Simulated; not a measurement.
# HgO2K2, r2SCAN: a self-consistent calculation at fixed positions

Program: an electronic-structure code (development build), plane waves with its own PAW datasets. The cell is strained, with displaced atoms. It was generated, and needn't be a real material.

## Input

Lengths are in Å, energies in eV and positions fractional. Keys for the starting density, mixing and convergence are left out.

```yaml
crystal:
  lattice:
    - [-0.10144, 3.921613, 0.02891]
    - [3.929567, -0.10144, 0.041524]
    - [1.84005, 1.858558, -6.808986]
  atoms:
    - { symbol: Hg, position: [0.021801, 0.006924, 0.022092] }
    - { symbol: O, position: [0.147505, 0.123354, 0.706181] }
    - { symbol: O, position: [0.907573, 0.885518, 0.266352] }
    - { symbol: K, position: [0.3833, 0.329254, 0.336055] }
    - { symbol: K, position: [0.69114, 0.671527, 0.63752] }
kpoints:
  mp_grid: { grid: [5, 5, 3], shift: [0.5, 0.0, 0.0] }
magnetization:
  spin_polarized: false
scf:
  occupations: { method: fermi_dirac }
  lower_state_search: "off"
hamiltonian:
  pseudopotentials: { kind: paw }
  xc: r2scan
basis:
  ecutwfc: 500
```

## Result

- Free energy: -18048.8453 eV per cell, -3609.7691 eV per atom (its zero depends on the PAW datasets)
- Energy extrapolated to zero smearing: -18048.8453 eV per cell
- Valence electrons: 50
- k-points at the start of the run: 38
- Spin: not polarised

Electrons near each atom are the smooth valence density's integral over a sphere (radii in Å: Hg 1.40, O 0.95, K 1.40). The spheres may overlap, only waves up to 11 Å⁻¹ are summed, and the values aren't ionic charges.

| Atom | Electrons |
|---|---|
| Hg 1 | 19.39 |
| O 2 | 5.55 |
| O 3 | 5.94 |
| K 4 | 7.89 |
| K 5 | 7.88 |

Long-wave Fourier components of the smooth valence density, as the integral over the cell of the density times exp(-iG·r), in electrons:

| h k l | d, Å | Re | Im |
|---|---|---|---|
| 0 0 1 | 6.842 | 6.50 | -3.26 |
| 0 1 0 | 3.795 | 16.4 | -0.86 |
| 1 0 0 | 3.782 | 15.2 | -1.72 |
| 0 1 1 | 3.751 | 14.5 | -2.72 |
| 1 0 1 | 3.751 | 15.5 | -3.80 |
| 0 0 2 | 3.421 | 0.45 | -5.95 |
| 0 1 -1 | 3.008 | 15.1 | 1.13 |
| 1 0 -1 | 2.995 | 14.9 | -1.26 |
| 1 0 2 | 2.949 | 12.4 | -5.55 |
| 0 1 2 | 2.943 | 13.0 | -3.45 |
| 1 -1 0 | 2.848 | 29.8 | -4.56 |
| 1 1 1 | 2.703 | 27.6 | -5.86 |
| 1 -1 1 | 2.633 | 3.30 | -1.62 |
| 1 -1 -1 | 2.625 | 5.22 | 2.28 |

This state isn't known to be the ground state.
